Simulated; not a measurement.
# AgTlF6, r2SCAN: a self-consistent calculation at fixed positions

Program: an electronic-structure code (development build), plane waves with its own PAW datasets. The cell is a known structure type with other elements put in, at an estimated volume. It was generated, and needn't be a real material.

## Input

Lengths are in Å, energies in eV and positions fractional. Keys for the starting density, mixing and convergence are left out.

```yaml
crystal:
  lattice:
    - [5.480541, 0.0, 0.0]
    - [-2.74027, 4.746291, 0.0]
    - [0.0, -3.16419, 5.045748]
  atoms:
    - { symbol: Ag, position: [0.0, 0.0, 0.0] }
    - { symbol: Tl, position: [0.5, 0.0, 0.5] }
    - { symbol: F, position: [0.236, 0.876, 0.751] }
    - { symbol: F, position: [0.875, 0.111, 0.751] }
    - { symbol: F, position: [0.64, 0.515, 0.751] }
    - { symbol: F, position: [0.764, 0.124, 0.249] }
    - { symbol: F, position: [0.125, 0.889, 0.249] }
    - { symbol: F, position: [0.36, 0.485, 0.249] }
kpoints:
  mp_grid: { grid: [4, 5, 4], shift: [0.5, 0.0, 0.0] }
magnetization:
  spin_polarized: false
scf:
  occupations: { method: fermi_dirac, width: 0.0457 }
  lower_state_search: "off"
hamiltonian:
  pseudopotentials: { kind: paw }
  xc: r2scan
basis:
  ecutwfc: 500
```

## Result

- Free energy: -23915.5213 eV per cell, -2989.4402 eV per atom (its zero depends on the PAW datasets)
- Energy extrapolated to zero smearing: -23915.5030 eV per cell
- Valence electrons: 74
- k-points at the start of the run: 40
- Spin: not polarised

Electrons near each atom are the smooth valence density's integral over a sphere (radii in Å: Ag 1.40, Tl 1.40, F 0.96). The spheres may overlap, only waves up to 11 Å⁻¹ are summed, and the values aren't ionic charges.

| Atom | Electrons |
|---|---|
| Ag 1 | 18.08 |
| Tl 2 | 11.13 |
| F 3 | 6.67 |
| F 4 | 6.67 |
| F 5 | 6.67 |
| F 6 | 6.67 |
| F 7 | 6.67 |
| F 8 | 6.67 |

Long-wave Fourier components of the smooth valence density, as its integral over the cell times exp(-iG·r), in electrons:

| h k l | d, Å | Re | Im |
|---|---|---|---|
| 0 0 1 | 5.046 | 6.32 | 0.00 |
| 1 0 0 | 4.529 | 8.02 | 0.00 |
| 1 -1 0 | 4.529 | 8.02 | 0.00 |
| 0 1 -1 | 4.529 | 8.02 | 0.00 |
| 1 -1 1 | 4.021 | 29.0 | 0.00 |
| 0 1 0 | 4.021 | 29.0 | 0.00 |
| 1 0 -1 | 4.021 | 29.0 | 0.00 |
| 0 1 -2 | 2.959 | 13.8 | 0.00 |
| 1 0 1 | 2.959 | 13.8 | 0.00 |
| 1 -1 -1 | 2.959 | 13.8 | 0.00 |
| 2 -1 0 | 2.740 | 3.65 | 0.00 |
| 1 1 -1 | 2.740 | 3.65 | 0.00 |
| 1 -2 1 | 2.740 | 3.65 | 0.00 |
| 1 -1 2 | 2.552 | 3.69 | 0.00 |

This state isn't known to be the ground state.
